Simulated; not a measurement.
# Cr4Si2O8, PBE +U: a self-consistent calculation at fixed positions

Program: an electronic-structure code (development build), plane waves with its own PAW datasets. The cell matches entry 9006276 of the Crystallography Open Database, at 0.981 times its volume per atom.

## Input

Lengths are in Å, energies in eV and positions fractional. Keys for the starting density, mixing and convergence are left out.

```yaml
crystal:
  lattice:
    - [0.0, 5.54971013, 4.76661915]
    - [2.83323907, 0.0, 4.76661915]
    - [2.83323907, 5.54971013, 0.0]
  atoms:
    - { symbol: Cr, position: [0.4816, 0.4816, 0.7684], spin: 3.0 }
    - { symbol: Cr, position: [0.7684, 0.7684, 0.4816], spin: 3.0 }
    - { symbol: Cr, position: [0.5184, 0.5184, 0.2316], spin: 3.0 }
    - { symbol: Cr, position: [0.2316, 0.2316, 0.5184], spin: 3.0 }
    - { symbol: Si, position: [0.125, 0.125, 0.125] }
    - { symbol: Si, position: [0.875, 0.875, 0.875] }
    - { symbol: O, position: [0.3229, 0.1401, 0.7747] }
    - { symbol: O, position: [0.1401, 0.3229, 0.2623] }
    - { symbol: O, position: [0.2623, 0.7747, 0.1401] }
    - { symbol: O, position: [0.7747, 0.2623, 0.3229] }
    - { symbol: O, position: [0.6771, 0.8599, 0.2253] }
    - { symbol: O, position: [0.8599, 0.6771, 0.7377] }
    - { symbol: O, position: [0.7377, 0.2253, 0.8599] }
    - { symbol: O, position: [0.2253, 0.7377, 0.6771] }
kpoints:
  mp_grid: { grid: [4, 4, 4], shift: [0.5, 0.5, 0.0] }
magnetization:
  spin_polarized: true
scf:
  occupations: { method: gaussian, width: 0.0532 }
hamiltonian:
  pseudopotentials: { kind: paw }
  xc: pbe
  hubbard: { projectors: atomic, sites: [{ species: Cr, l: d, u_eff: 3.69 }] }
basis:
  ecutwfc: 420
```

## Result

- Free energy: -19321.4649 eV per cell, -1380.1046 eV per atom (its zero depends on the PAW datasets)
- Energy extrapolated to zero smearing: -19321.4649 eV per cell
- Valence electrons: 112
- k-points at the start of the run: 32 (the crystal's symmetry wasn't imposed)
- Spin: collinear
- Total spin moment of the cell: about 0.0 μB

Electrons near each atom are the smooth valence density's integral over a sphere (radii in Å: Cr 1.40, Si 1.40, O 0.95). The spheres may overlap, only waves up to 11 Å⁻¹ are summed, and the values aren't ionic charges. The spin moments are the program's own, from other spheres that don't overlap.

| Atom | Electrons | Spin moment, μB |
|---|---|---|
| Cr 1 | 13.45 | -2.99 |
| Cr 2 | 13.45 | 2.99 |
| Cr 3 | 13.45 | 2.99 |
| Cr 4 | 13.45 | -2.99 |
| Si 5 | 7.33 | 0.00 |
| Si 6 | 7.33 | 0.00 |
| O 7 | 5.88 | -0.01 |
| O 8 | 5.88 | -0.01 |
| O 9 | 5.88 | 0.01 |
| O 10 | 5.88 | 0.01 |
| O 11 | 5.88 | 0.01 |
| O 12 | 5.88 | 0.01 |
| O 13 | 5.88 | -0.01 |
| O 14 | 5.88 | -0.01 |

Long-wave Fourier components of the smooth valence density, as its integral over the cell times exp(-iG·r), in electrons:

| h k l | d, Å | Re | Im |
|---|---|---|---|
| 1 0 0 | 4.460 | -14.1 | 0.00 |
| 1 1 1 | 4.460 | 14.1 | 0.00 |
| 0 0 1 | 4.460 | -14.1 | 0.00 |
| 0 1 0 | 4.460 | -14.1 | 0.00 |
| 2 1 1 | 3.616 | 1.15 | 0.00 |
| 0 1 -1 | 3.616 | -1.15 | 0.00 |
| 1 0 2 | 2.946 | 0.16 | 0.00 |
| 1 -1 1 | 2.946 | -0.16 | 0.00 |
| 2 0 1 | 2.946 | 0.16 | 0.00 |
| 2 1 2 | 2.946 | 0.16 | 0.00 |
| 2 0 2 | 2.775 | -25.7 | 0.00 |
| 1 1 -1 | 2.689 | 27.2 | 0.00 |
| 1 2 0 | 2.689 | -27.2 | 0.00 |
| 2 1 0 | 2.689 | -27.2 | 0.00 |

This state isn't known to be the ground state.
